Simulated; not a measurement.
# Sc2Al2O2C2, PBE: a self-consistent calculation at fixed positions

Program: an electronic-structure code (development build), plane waves with its own PAW datasets. The cell is strained, with displaced atoms. It was generated, and needn't be a real material.

## Input

Lengths are in Å, energies in eV and positions fractional. Keys for the starting density, mixing and convergence are left out.

```yaml
crystal:
  lattice:
    - [1.644088, 2.885504, -0.011624]
    - [-1.663323, 2.896609, -0.010965]
    - [0.004381, -1.967534, 10.182916]
  atoms:
    - { symbol: Sc, position: [0.009074, 0.991331, 0.995192] }
    - { symbol: Sc, position: [0.506587, 0.491109, 0.49924] }
    - { symbol: Al, position: [0.733644, 0.760331, 0.21893] }
    - { symbol: Al, position: [0.302656, 0.24685, 0.79014] }
    - { symbol: O, position: [0.180673, 0.202089, 0.594136] }
    - { symbol: O, position: [0.775024, 0.814832, 0.405163] }
    - { symbol: C, position: [0.608824, 0.60719, 0.858103] }
    - { symbol: C, position: [0.383857, 0.3608, 0.144122] }
kpoints:
  mp_grid: { grid: [6, 6, 2], shift: [0.5, 0.0, 0.0] }
magnetization:
  spin_polarized: false
scf:
  occupations: { method: fermi_dirac }
  lower_state_search: "off"
hamiltonian:
  pseudopotentials: { kind: paw }
  xc: pbe
basis:
  ecutwfc: 420
```

## Result

- Free energy: -6991.5333 eV per cell, -873.9417 eV per atom (its zero depends on the PAW datasets)
- Energy extrapolated to zero smearing: -6991.5313 eV per cell
- Valence electrons: 48
- k-points at the start of the run: 36
- Spin: not polarised

Electrons near each atom are the smooth valence density's integral over a sphere (radii in Å: Sc 1.40, Al 1.40, O 0.95, C 1.06). The spheres may overlap, only waves up to 11 Å⁻¹ are summed, and the values aren't ionic charges.

| Atom | Electrons |
|---|---|
| Sc 1 | 9.81 |
| Sc 2 | 9.91 |
| Al 3 | 2.87 |
| Al 4 | 2.82 |
| O 5 | 5.74 |
| O 6 | 5.78 |
| C 7 | 3.93 |
| C 8 | 3.86 |

Long-wave Fourier components of the smooth valence density, as its integral over the cell times exp(-iG·r), in electrons:

| h k l | d, Å | Re | Im |
|---|---|---|---|
| 0 0 1 | 10.175 | -3.67 | 0.16 |
| 0 0 2 | 5.088 | 17.0 | 0.79 |
| 0 0 3 | 3.392 | -4.16 | 0.76 |
| 1 1 -1 | 2.880 | -0.65 | -0.52 |
| 0 1 0 | 2.865 | -0.29 | -0.51 |
| 1 0 0 | 2.849 | -1.23 | 0.20 |
| 1 1 0 | 2.836 | 4.80 | -0.38 |
| 0 1 -1 | 2.831 | 4.69 | 0.92 |
| 1 0 -1 | 2.816 | 4.64 | -1.66 |
| 1 1 -2 | 2.711 | 9.91 | -0.82 |
| 0 1 1 | 2.691 | 9.58 | 0.26 |
| 1 0 1 | 2.676 | 10.0 | -0.16 |
| 0 1 -2 | 2.608 | 11.5 | -0.34 |
| 1 1 1 | 2.605 | 11.5 | 1.26 |

This state isn't known to be the ground state.
